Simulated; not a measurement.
# Hg2Na2, PBE: a self-consistent calculation at fixed positions

Program: an electronic-structure code (development build), plane waves with its own PAW datasets. The cell is a known structure type with other elements put in, at an estimated volume. It was generated, and needn't be a real material.

## Input

Lengths are in Å, energies in eV and positions fractional. Keys for the starting density, mixing and convergence are left out.

```yaml
crystal:
  lattice:
    - [0.0, 3.619388, 3.619388]
    - [3.619388, 0.0, 3.619388]
    - [3.619388, 3.619388, 0.0]
  atoms:
    - { symbol: Hg, position: [0.5, 0.5, 0.5] }
    - { symbol: Hg, position: [0.75, 0.75, 0.75] }
    - { symbol: Na, position: [0.0, 0.0, 0.0] }
    - { symbol: Na, position: [0.25, 0.25, 0.25] }
kpoints:
  mp_grid: { grid: [4, 4, 4], shift: [0.0, 0.0, 0.0] }
magnetization:
  spin_polarized: false
scf:
  occupations: { method: fermi_dirac, width: 0.0177 }
  lower_state_search: "off"
hamiltonian:
  pseudopotentials: { kind: paw }
  xc: pbe
basis:
  ecutwfc: 420
```

## Result

- Free energy: -30600.7049 eV per cell, -7650.1762 eV per atom (its zero depends on the PAW datasets)
- Energy extrapolated to zero smearing: -30600.7003 eV per cell
- Valence electrons: 58
- k-points at the start of the run: 8
- Spin: not polarised

Electrons near each atom are the smooth valence density's integral over a sphere (radii in Å: Hg 1.40, Na 1.40). The spheres may overlap, only waves up to 11 Å⁻¹ are summed, and the values aren't ionic charges.

| Atom | Electrons |
|---|---|
| Hg 1 | 18.55 |
| Hg 2 | 18.55 |
| Na 3 | 8.30 |
| Na 4 | 8.30 |

Long-wave Fourier components of the smooth valence density, as the integral over the cell of the density times exp(-iG·r), in electrons:

| h k l | d, Å | Re | Im |
|---|---|---|---|
| 0 0 1 | 4.179 | -8.08 | 8.08 |
| 0 1 0 | 4.179 | -8.08 | 8.08 |
| 1 0 0 | 4.179 | -8.08 | 8.08 |
| 1 1 1 | 4.179 | -8.08 | -8.08 |
| 1 1 2 | 2.559 | 33.8 | 0.00 |
| 1 2 1 | 2.559 | 33.8 | 0.00 |
| 1 -1 0 | 2.559 | 33.8 | 0.00 |
| 2 1 1 | 2.559 | 33.8 | 0.00 |
| 0 1 -1 | 2.559 | 33.8 | 0.00 |
| 1 0 -1 | 2.559 | 33.8 | 0.00 |
| 1 2 0 | 2.183 | -3.14 | -3.14 |
| 1 2 2 | 2.183 | -3.14 | 3.14 |
| 2 1 0 | 2.183 | -3.14 | -3.14 |
| 2 1 2 | 2.183 | -3.14 | 3.14 |

This state isn't known to be the ground state.
